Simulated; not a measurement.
# P2Fe2Se6, r2SCAN: a self-consistent calculation at fixed positions

Program: an electronic-structure code (development build), plane waves with its own PAW datasets. The cell is strained, with displaced atoms. It was generated, and needn't be a real material.

## Input

Lengths are in Å, energies in eV and positions fractional. Keys for the starting density, mixing and convergence are left out.

```yaml
crystal:
  lattice:
    - [6.401791, 0.000574, -0.02491]
    - [-3.200398, 5.535677, 0.06899]
    - [-3.226972, 1.913805, 6.623604]
  atoms:
    - { symbol: P, position: [0.580441, 0.445114, 0.676795] }
    - { symbol: Fe, position: [0.823196, 0.153641, 0.505284] }
    - { symbol: Fe, position: [0.177298, 0.860292, 0.494516] }
    - { symbol: Se, position: [0.615796, 0.085779, 0.745556] }
    - { symbol: Se, position: [0.93966, 0.766382, 0.741035] }
    - { symbol: Se, position: [0.218647, 0.440726, 0.730873] }
    - { symbol: P, position: [0.445957, 0.586082, 0.342359] }
    - { symbol: Se, position: [0.414324, 0.891308, 0.256601] }
    - { symbol: Se, position: [0.087307, 0.229073, 0.252309] }
    - { symbol: Se, position: [0.730556, 0.607043, 0.254903] }
kpoints:
  mp_grid: { grid: [4, 4, 3], shift: [0.5, 0.0, 0.0] }
magnetization:
  spin_polarized: false
scf:
  occupations: { method: fermi_dirac }
  lower_state_search: "off"
hamiltonian:
  pseudopotentials: { kind: paw }
  xc: r2scan
basis:
  ecutwfc: 500
```

## Result

- Free energy: -43356.7316 eV per cell, -4335.6732 eV per atom (its zero depends on the PAW datasets)
- Energy extrapolated to zero smearing: -43356.7058 eV per cell
- Valence electrons: 138
- k-points at the start of the run: 24
- Spin: not polarised

Electrons near each atom are the smooth valence density's integral over a sphere (radii in Å: P 1.39, Fe 1.40, Se 1.40). The spheres may overlap, only waves up to 11 Å⁻¹ are summed, and the values aren't ionic charges.

| Atom | Electrons |
|---|---|
| P 1 | 4.82 |
| Fe 2 | 15.25 |
| Fe 3 | 15.37 |
| Se 4 | 15.07 |
| Se 5 | 15.08 |
| Se 6 | 14.89 |
| P 7 | 5.79 |
| Se 8 | 15.53 |
| Se 9 | 14.98 |
| Se 10 | 15.16 |

Long-wave Fourier components of the smooth valence density, as its integral over the cell times exp(-iG·r), in electrons:

| h k l | d, Å | Re | Im |
|---|---|---|---|
| 0 0 1 | 6.591 | -37.6 | 0.04 |
| 1 -1 -1 | 5.359 | 7.39 | 8.88 |
| 1 0 0 | 5.342 | 9.74 | 0.65 |
| 0 1 0 | 5.302 | 13.0 | 5.14 |
| 0 1 1 | 4.873 | -7.79 | -1.71 |
| 1 0 -1 | 4.827 | -5.22 | -5.85 |
| 1 -1 0 | 4.799 | -7.94 | 6.46 |
| 1 -1 -2 | 3.721 | -13.1 | -5.60 |
| 1 0 1 | 3.696 | -13.0 | 7.04 |
| 0 1 -1 | 3.650 | -16.3 | 1.33 |
| 0 0 2 | 3.296 | -46.2 | -2.43 |
| 0 1 2 | 3.250 | 10.5 | -2.97 |
| 1 0 -2 | 3.214 | 8.42 | 1.41 |
| 2 -1 -1 | 3.201 | -8.71 | 2.27 |

This state isn't known to be the ground state.
